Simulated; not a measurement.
# Cs2Cl4H6, PBE: a self-consistent calculation at fixed positions

Program: an electronic-structure code (development build), plane waves with its own PAW datasets. The cell is a known structure type with other elements put in, at an estimated volume. It was generated, and needn't be a real material.

## Input

Lengths are in Å, energies in eV and positions fractional. Keys for the starting density, mixing and convergence are left out.

```yaml
crystal:
  lattice:
    - [0.0, 4.929588, 0.0]
    - [4.929588, 0.0, 0.0]
    - [2.464794, 2.464794, -8.701135]
  atoms:
    - { symbol: Cs, position: [0.875, 0.125, 0.75] }
    - { symbol: Cs, position: [0.125, 0.875, 0.25] }
    - { symbol: Cl, position: [0.706, 0.456, 0.088] }
    - { symbol: Cl, position: [0.456, 0.706, 0.588] }
    - { symbol: Cl, position: [0.294, 0.544, 0.912] }
    - { symbol: Cl, position: [0.544, 0.294, 0.412] }
    - { symbol: H, position: [0.625, 0.375, 0.25] }
    - { symbol: H, position: [0.375, 0.625, 0.75] }
    - { symbol: H, position: [0.5, 0.5, 0.0] }
    - { symbol: H, position: [0.5, 0.0, 0.5] }
    - { symbol: H, position: [0.0, 0.5, 0.0] }
    - { symbol: H, position: [0.5, 0.5, 0.5] }
kpoints:
  mp_grid: { grid: [4, 4, 2], shift: [0.5, 0.5, 0.0] }
magnetization:
  spin_polarized: false
scf:
  occupations: { method: fermi_dirac }
  lower_state_search: "off"
hamiltonian:
  pseudopotentials: { kind: paw }
  xc: pbe
basis:
  ecutwfc: 420
```

## Result

- Free energy: -15744.8321 eV per cell, -1312.0693 eV per atom (its zero depends on the PAW datasets)
- Energy extrapolated to zero smearing: -15744.7120 eV per cell
- Valence electrons: 52
- k-points at the start of the run: 12
- Spin: not polarised

Electrons near each atom are the smooth valence density's integral over a sphere (radii in Å: Cs 1.40, Cl 1.28, H 0.66). The spheres may overlap, only waves up to 11 Å⁻¹ are summed, and the values aren't ionic charges.

| Atom | Electrons |
|---|---|
| Cs 1 | 6.70 |
| Cs 2 | 6.70 |
| Cl 3 | 6.69 |
| Cl 4 | 6.69 |
| Cl 5 | 6.69 |
| Cl 6 | 6.69 |
| H 7 | 0.86 |
| H 8 | 0.86 |
| H 9 | 0.80 |
| H 10 | 0.80 |
| H 11 | 0.80 |
| H 12 | 0.80 |

Long-wave Fourier components of the smooth valence density, as its integral over the cell times exp(-iG·r), in electrons:

| h k l | d, Å | Re | Im |
|---|---|---|---|
| 0 1 0 | 4.743 | -7.82 | 0.00 |
| 0 1 1 | 4.743 | -7.82 | 0.00 |
| 1 0 0 | 4.743 | -7.82 | 0.00 |
| 1 0 1 | 4.743 | 7.82 | 0.00 |
| 0 0 2 | 4.351 | -0.05 | 0.00 |
| 0 1 2 | 3.756 | -6.04 | 0.00 |
| 0 1 -1 | 3.756 | -6.04 | 0.00 |
| 1 0 2 | 3.756 | -6.04 | 0.00 |
| 1 0 -1 | 3.756 | 6.04 | 0.00 |
| 1 1 0 | 3.236 | 15.9 | 0.00 |
| 1 1 2 | 3.236 | -15.9 | 0.00 |
| 1 -1 1 | 3.236 | -15.9 | 0.00 |
| 1 -1 -1 | 3.236 | 15.9 | 0.00 |
| 0 1 3 | 2.843 | -11.5 | 0.00 |

This state isn't known to be the ground state.
